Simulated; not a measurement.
# Ge2Zn2P4, LDA: a self-consistent calculation at fixed positions

Program: an electronic-structure code (development build), plane waves with its own PAW datasets. The cell is a known structure type with other elements put in, at an estimated volume. It was generated, and needn't be a real material.

## Input

Lengths are in Å, energies in eV and positions fractional. Keys for the starting density, mixing and convergence are left out.

```yaml
crystal:
  lattice:
    - [0.0, 5.455646, 0.0]
    - [5.455646, 0.0, 0.0]
    - [2.727823, 2.727823, -5.11764]
  atoms:
    - { symbol: Ge, position: [0.5, 0.5, 0.0] }
    - { symbol: Ge, position: [0.25, 0.75, 0.5] }
    - { symbol: Zn, position: [0.0, 0.0, 0.0] }
    - { symbol: Zn, position: [0.75, 0.25, 0.5] }
    - { symbol: P, position: [0.375, 0.4089, 0.75] }
    - { symbol: P, position: [0.5911, 0.125, 0.25] }
    - { symbol: P, position: [0.875, 0.8411, 0.75] }
    - { symbol: P, position: [0.1589, 0.625, 0.25] }
kpoints:
  mp_grid: { grid: [4, 4, 4], shift: [0.0, 0.0, 0.0] }
magnetization:
  spin_polarized: false
scf:
  occupations: { method: gaussian, width: 0.2444 }
  lower_state_search: "off"
hamiltonian:
  pseudopotentials: { kind: paw }
  xc: lda
basis:
  ecutwfc: 420
```

## Result

- Free energy: -17828.6738 eV per cell, -2228.5842 eV per atom (its zero depends on the PAW datasets)
- Energy extrapolated to zero smearing: -17828.6738 eV per cell
- Valence electrons: 72
- k-points at the start of the run: 13
- Spin: not polarised

Electrons near each atom are the smooth valence density's integral over a sphere (radii in Å: Ge 1.40, Zn 1.40, P 1.39). The spheres may overlap, only waves up to 11 Å⁻¹ are summed, and the values aren't ionic charges.

| Atom | Electrons |
|---|---|
| Ge 1 | 13.66 |
| Ge 2 | 13.66 |
| Zn 3 | 11.44 |
| Zn 4 | 11.44 |
| P 5 | 4.82 |
| P 6 | 4.82 |
| P 7 | 4.82 |
| P 8 | 4.82 |

Long-wave Fourier components of the smooth valence density, as its integral over the cell times exp(-iG·r), in electrons:

| h k l | d, Å | Re | Im |
|---|---|---|---|
| 0 1 0 | 4.814 | -2.53 | 2.53 |
| 0 1 1 | 4.814 | -2.53 | -2.53 |
| 1 0 0 | 4.814 | -2.53 | -2.53 |
| 1 0 1 | 4.814 | -2.53 | 2.53 |
| 1 1 0 | 3.080 | 36.7 | 7.50 |
| 1 1 2 | 3.080 | 36.7 | -7.50 |
| 1 -1 1 | 3.080 | 36.7 | 7.50 |
| 1 -1 -1 | 3.080 | 36.7 | -7.50 |
| 0 1 2 | 2.893 | -0.65 | 0.65 |
| 0 1 -1 | 2.893 | -0.65 | -0.65 |
| 1 0 2 | 2.893 | -0.65 | -0.65 |
| 1 0 -1 | 2.893 | -0.65 | 0.65 |
| 0 2 1 | 2.728 | 28.8 | 0.00 |
| 2 0 1 | 2.728 | 28.8 | 0.00 |

This state isn't known to be the ground state.
